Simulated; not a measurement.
# Pd2Ga4Tm2, PBE +U: a self-consistent calculation at fixed positions

Program: an electronic-structure code (development build), plane waves with its own PAW datasets. The cell is strained, with displaced atoms. It was generated, and needn't be a real material.

## Input

Lengths are in Å, energies in eV and positions fractional. Keys for the starting density, mixing and convergence are left out.

```yaml
crystal:
  lattice:
    - [4.320841, 0.040227, -0.018699]
    - [2.114322, -4.918982, 0.019797]
    - [0.028233, 0.038402, -6.548689]
  atoms:
    - { symbol: Pd, position: [0.830999, 0.414165, 0.808508], spin: 1.0 }
    - { symbol: Pd, position: [0.207978, 0.573219, 0.283274], spin: 1.0 }
    - { symbol: Ga, position: [0.375224, 0.274754, 0.950563] }
    - { symbol: Ga, position: [0.636817, 0.744191, 0.414363] }
    - { symbol: Ga, position: [0.681357, 0.705991, 0.082998] }
    - { symbol: Ga, position: [0.347409, 0.257255, 0.533784] }
    - { symbol: Tm, position: [0.005786, 0.854012, 0.755286], spin: -2.0 }
    - { symbol: Tm, position: [0.875339, 0.2243, 0.271655], spin: -2.0 }
kpoints:
  mp_grid: { grid: [5, 4, 3], shift: [0.0, 0.5, 0.5] }
magnetization:
  spin_polarized: true
scf:
  occupations: { method: fermi_dirac }
hamiltonian:
  pseudopotentials: { kind: paw }
  xc: pbe
  hubbard:
    projectors: all-electron-ortho-atomic
    sites: [{ species: Tm, l: f, u: 4.79, j: 0.86 }]
basis:
  ecutwfc: 420
```

## Result

- Free energy: -54902.6980 eV per cell, -6862.8373 eV per atom (its zero depends on the PAW datasets)
- Energy extrapolated to zero smearing: -54902.5847 eV per cell
- Valence electrons: 134
- k-points at the start of the run: 30
- Spin: collinear
- Total spin moment of the cell: about -3.3 μB

Electrons near each atom are the smooth valence density's integral over a sphere (radii in Å: Pd 1.40, Ga 1.40, Tm 1.40). The spheres may overlap, only waves up to 11 Å⁻¹ are summed, and the values aren't ionic charges. The spin moments are the program's own, from other spheres that don't overlap.

| Atom | Electrons | Spin moment, μB |
|---|---|---|
| Pd 1 | 17.64 | 0.00 |
| Pd 2 | 17.80 | 0.00 |
| Ga 3 | 12.33 | 0.00 |
| Ga 4 | 12.53 | 0.00 |
| Ga 5 | 12.67 | 0.00 |
| Ga 6 | 12.40 | 0.00 |
| Tm 7 | 20.88 | -1.54 |
| Tm 8 | 21.05 | -1.66 |

Long-wave Fourier components of the smooth valence density, as its integral over the cell times exp(-iG·r), in electrons:

| h k l | d, Å | Re | Im |
|---|---|---|---|
| 0 0 1 | 6.548 | 0.13 | -6.45 |
| 0 1 0 | 4.938 | -17.4 | -5.14 |
| 1 0 0 | 3.985 | 16.8 | 12.4 |
| 0 1 -1 | 3.965 | -1.30 | -11.0 |
| 1 1 0 | 3.931 | -0.69 | 4.00 |
| 0 1 1 | 3.921 | -8.51 | 9.29 |
| 1 0 1 | 3.424 | 3.12 | 17.2 |
| 1 0 -1 | 3.386 | -0.49 | -2.01 |
| 1 1 1 | 3.375 | -8.80 | -4.45 |
| 1 1 -1 | 3.366 | 8.61 | -2.64 |
| 0 0 2 | 3.274 | -27.2 | 20.7 |
| 0 1 -2 | 2.744 | -4.32 | 3.35 |
| 0 1 2 | 2.714 | 7.46 | -12.1 |
| 1 -1 0 | 2.642 | 12.9 | -0.40 |

A later search on this cell and these settings reached a lower state, so the state above isn't the ground state. An open f shell has many self-consistent states, and a run often ends in a higher one.
